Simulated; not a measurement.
# Y6Si2O2, r2SCAN: a self-consistent calculation at fixed positions

Program: an electronic-structure code (development build), plane waves with its own PAW datasets. The cell is a known structure type with other elements put in, then strained and with its atoms displaced. It was generated, and needn't be a real material.

## Input

Lengths are in Å, energies in eV and positions fractional. Keys for the starting density, mixing and convergence are left out.

```yaml
crystal:
  lattice:
    - [-0.136598, 6.611491, 0.02934]
    - [6.591128, -0.136598, 0.009344]
    - [3.220657, 3.2167, -4.924268]
  atoms:
    - { symbol: "Y", position: [0.269376, 0.24854, 0.486795] }
    - { symbol: "Y", position: [0.757704, 0.767907, 0.507651] }
    - { symbol: "Y", position: [0.264286, 0.259234, 0.954926] }
    - { symbol: "Y", position: [0.221136, 0.711287, 0.034938] }
    - { symbol: "Y", position: [0.735938, 0.743976, 0.034886] }
    - { symbol: "Y", position: [0.766647, 0.286163, 0.964538] }
    - { symbol: Si, position: [0.224621, 0.740256, 0.526438] }
    - { symbol: Si, position: [0.742792, 0.215571, 0.534464] }
    - { symbol: O, position: [0.993181, 0.004676, 0.013753] }
    - { symbol: O, position: [0.493563, 0.481205, 0.01355] }
kpoints:
  mp_grid: { grid: [3, 4, 4], shift: [0.0, 0.0, 0.5] }
magnetization:
  spin_polarized: false
scf:
  occupations: { method: fermi_dirac }
  lower_state_search: "off"
hamiltonian:
  pseudopotentials: { kind: paw }
  xc: r2scan
basis:
  ecutwfc: 500
```

## Result

- Free energy: -25582.3162 eV per cell, -2558.2316 eV per atom (its zero depends on the PAW datasets)
- Energy extrapolated to zero smearing: -25582.1691 eV per cell
- Valence electrons: 86
- k-points at the start of the run: 24
- Spin: not polarised

Electrons near each atom are the smooth valence density's integral over a sphere (radii in Å: Y 1.40, Si 1.40, O 0.95). The spheres may overlap, only waves up to 11 Å⁻¹ are summed, and the values aren't ionic charges.

| Atom | Electrons |
|---|---|
| Y 1 | 8.95 |
| Y 2 | 8.94 |
| Y 3 | 9.07 |
| Y 4 | 8.95 |
| Y 5 | 9.01 |
| Y 6 | 9.01 |
| Si 7 | 3.04 |
| Si 8 | 3.04 |
| O 9 | 5.76 |
| O 10 | 5.76 |

Long-wave Fourier components of the smooth valence density, as its integral over the cell times exp(-iG·r), in electrons:

| h k l | d, Å | Re | Im |
|---|---|---|---|
| 1 0 0 | 5.516 | 0.63 | 0.20 |
| 0 1 0 | 5.489 | -3.30 | -0.82 |
| 0 1 1 | 5.474 | 0.71 | -0.66 |
| 1 0 1 | 5.471 | 0.46 | 0.13 |
| 0 0 1 | 4.944 | 20.7 | 0.38 |
| 1 -1 0 | 4.764 | 21.2 | -0.69 |
| 1 1 1 | 4.571 | 20.5 | -1.70 |
| 1 -1 -1 | 3.438 | 0.19 | 1.30 |
| 1 -1 1 | 3.424 | 0.72 | -1.24 |
| 1 1 0 | 3.370 | -0.27 | 3.79 |
| 1 1 2 | 3.343 | 1.44 | -0.05 |
| 2 0 1 | 3.304 | 0.47 | -3.03 |
| 0 2 1 | 3.293 | 0.64 | -1.05 |
| 1 0 -1 | 2.959 | 1.25 | 0.10 |

This state isn't known to be the ground state.
